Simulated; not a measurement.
# BTmRh3, PBE: a self-consistent calculation at fixed positions

Program: an electronic-structure code (development build), plane waves with its own PAW datasets. The cell matches entry 1511317 of the Crystallography Open Database, at 1.030 times its volume per atom.

## Input

Lengths are in Å, energies in eV and positions fractional. Keys for the starting density, mixing and convergence are left out.

```yaml
crystal:
  lattice:
    - [4.18613713, 0.0, 0.0]
    - [0.0, 4.18613713, 0.0]
    - [0.0, 0.0, 4.18613713]
  atoms:
    - { symbol: B, position: [0.5, 0.5, 0.5] }
    - { symbol: Tm, position: [0.0, 0.0, 0.0] }
    - { symbol: Rh, position: [0.0, 0.5, 0.5] }
    - { symbol: Rh, position: [0.5, 0.0, 0.5] }
    - { symbol: Rh, position: [0.5, 0.5, 0.0] }
kpoints:
  mp_grid: { grid: [4, 4, 4], shift: [0.5, 0.5, 0.5] }
magnetization:
  spin_polarized: true
scf:
  occupations: { method: gaussian, width: 0.2284 }
hamiltonian:
  pseudopotentials: { kind: paw }
  xc: pbe
basis:
  ecutwfc: 420
```

## Result

- Free energy: -32279.4730 eV per cell, -6455.8946 eV per atom (its zero depends on the PAW datasets)
- Energy extrapolated to zero smearing: -32279.3471 eV per cell
- Valence electrons: 77
- k-points at the start of the run: 32 (the crystal's symmetry wasn't imposed)
- Spin: collinear
- Total spin moment of the cell: about 1.8 μB

Electrons near each atom are the smooth valence density's integral over a sphere (radii in Å: B 1.15, Tm 1.40, Rh 1.40). The spheres may overlap, only waves up to 11 Å⁻¹ are summed, and the values aren't ionic charges. The spin moments are the program's own, from other spheres that don't overlap.

| Atom | Electrons | Spin moment, μB |
|---|---|---|
| B 1 | 3.49 | 0.00 |
| Tm 2 | 20.93 | 1.66 |
| Rh 3 | 16.44 | 0.05 |
| Rh 4 | 16.44 | 0.05 |
| Rh 5 | 16.44 | 0.05 |

Long-wave Fourier components of the smooth valence density, as its integral over the cell times exp(-iG·r), in electrons:

| h k l | d, Å | Re | Im |
|---|---|---|---|
| 0 0 1 | 4.186 | 3.17 | 0.00 |
| 0 1 0 | 4.186 | 3.17 | 0.00 |
| 1 0 0 | 4.186 | 3.17 | 0.00 |
| 0 1 1 | 2.960 | 6.28 | 0.00 |
| 0 1 -1 | 2.960 | 6.28 | 0.00 |
| 1 0 1 | 2.960 | 6.28 | 0.00 |
| 1 0 -1 | 2.960 | 6.28 | 0.00 |
| 1 1 0 | 2.960 | 6.28 | 0.00 |
| 1 -1 0 | 2.960 | 6.28 | 0.00 |
| 1 1 1 | 2.417 | 38.5 | 0.00 |
| 1 1 -1 | 2.417 | 38.5 | 0.00 |
| 1 -1 1 | 2.417 | 38.5 | 0.00 |
| 1 -1 -1 | 2.417 | 38.5 | 0.00 |
| 0 0 2 | 2.093 | 34.0 | 0.00 |

This state isn't known to be the ground state. An open f shell has many self-consistent states, and a run often ends in a higher one.
